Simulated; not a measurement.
# N8, r2SCAN: a self-consistent calculation at fixed positions

Program: an electronic-structure code (development build), plane waves with its own PAW datasets. The cell is strained, with displaced atoms. It was generated, and needn't be a real material.

## Input

Lengths are in Å, energies in eV and positions fractional. Keys for the starting density, mixing and convergence are left out.

```yaml
crystal:
  lattice:
    - [6.999313, 0.001939, -0.001324]
    - [0.0013, 4.701422, -0.000689]
    - [3.498185, -0.000173, 7.777758]
  atoms:
    - { symbol: "N", position: [0.178009, 0.046891, 0.264147] }
    - { symbol: "N", position: [0.70162, 0.984664, 0.244739] }
    - { symbol: "N", position: [0.332138, 0.977918, 0.748393] }
    - { symbol: "N", position: [0.751628, 0.944897, 0.742808] }
    - { symbol: "N", position: [0.223823, 0.420544, 0.690723] }
    - { symbol: "N", position: [0.675195, 0.480956, 0.758814] }
    - { symbol: "N", position: [0.310931, 0.511774, 0.237607] }
    - { symbol: "N", position: [0.827449, 0.525, 0.250509] }
kpoints:
  mp_grid: { grid: [3, 4, 3], shift: [0.0, 0.0, 0.5] }
magnetization:
  spin_polarized: false
scf:
  occupations: { method: fermi_dirac }
  lower_state_search: "off"
hamiltonian:
  pseudopotentials: { kind: paw }
  xc: r2scan
basis:
  ecutwfc: 500
```

## Result

- Free energy: -3024.3273 eV per cell, -378.0409 eV per atom (its zero depends on the PAW datasets)
- Energy extrapolated to zero smearing: -3024.1073 eV per cell
- Valence electrons: 40
- k-points at the start of the run: 19
- Spin: not polarised

Electrons near each atom are the smooth valence density's integral over a sphere (radii in Å: N 1.02). The spheres may overlap, only waves up to 11 Å⁻¹ are summed, and the values aren't ionic charges.

| Atom | Electrons |
|---|---|
| N 1 | 3.94 |
| N 2 | 3.94 |
| N 3 | 3.94 |
| N 4 | 3.96 |
| N 5 | 3.94 |
| N 6 | 3.95 |
| N 7 | 3.94 |
| N 8 | 3.94 |

Long-wave Fourier components of the smooth valence density, as its integral over the cell times exp(-iG·r), in electrons:

| h k l | d, Å | Re | Im |
|---|---|---|---|
| 0 0 1 | 7.778 | -1.60 | -0.30 |
| 1 0 0 | 6.384 | -2.42 | 0.21 |
| 1 0 1 | 6.382 | -1.07 | -2.73 |
| 0 1 0 | 4.701 | 0.11 | -0.33 |
| 1 0 -1 | 4.167 | -0.28 | 5.49 |
| 1 0 2 | 4.166 | -0.15 | -1.20 |
| 0 1 -1 | 4.024 | -0.14 | 0.11 |
| 0 1 1 | 4.023 | 0.79 | 1.29 |
| 0 0 2 | 3.889 | -28.5 | -2.65 |
| 1 1 0 | 3.787 | -4.36 | 0.00 |
| 1 1 1 | 3.786 | 1.48 | -1.82 |
| 1 -1 1 | 3.784 | 0.07 | -1.16 |
| 1 -1 0 | 3.784 | 3.30 | 1.46 |
| 2 0 1 | 3.500 | 2.53 | -0.34 |

This state isn't known to be the ground state.
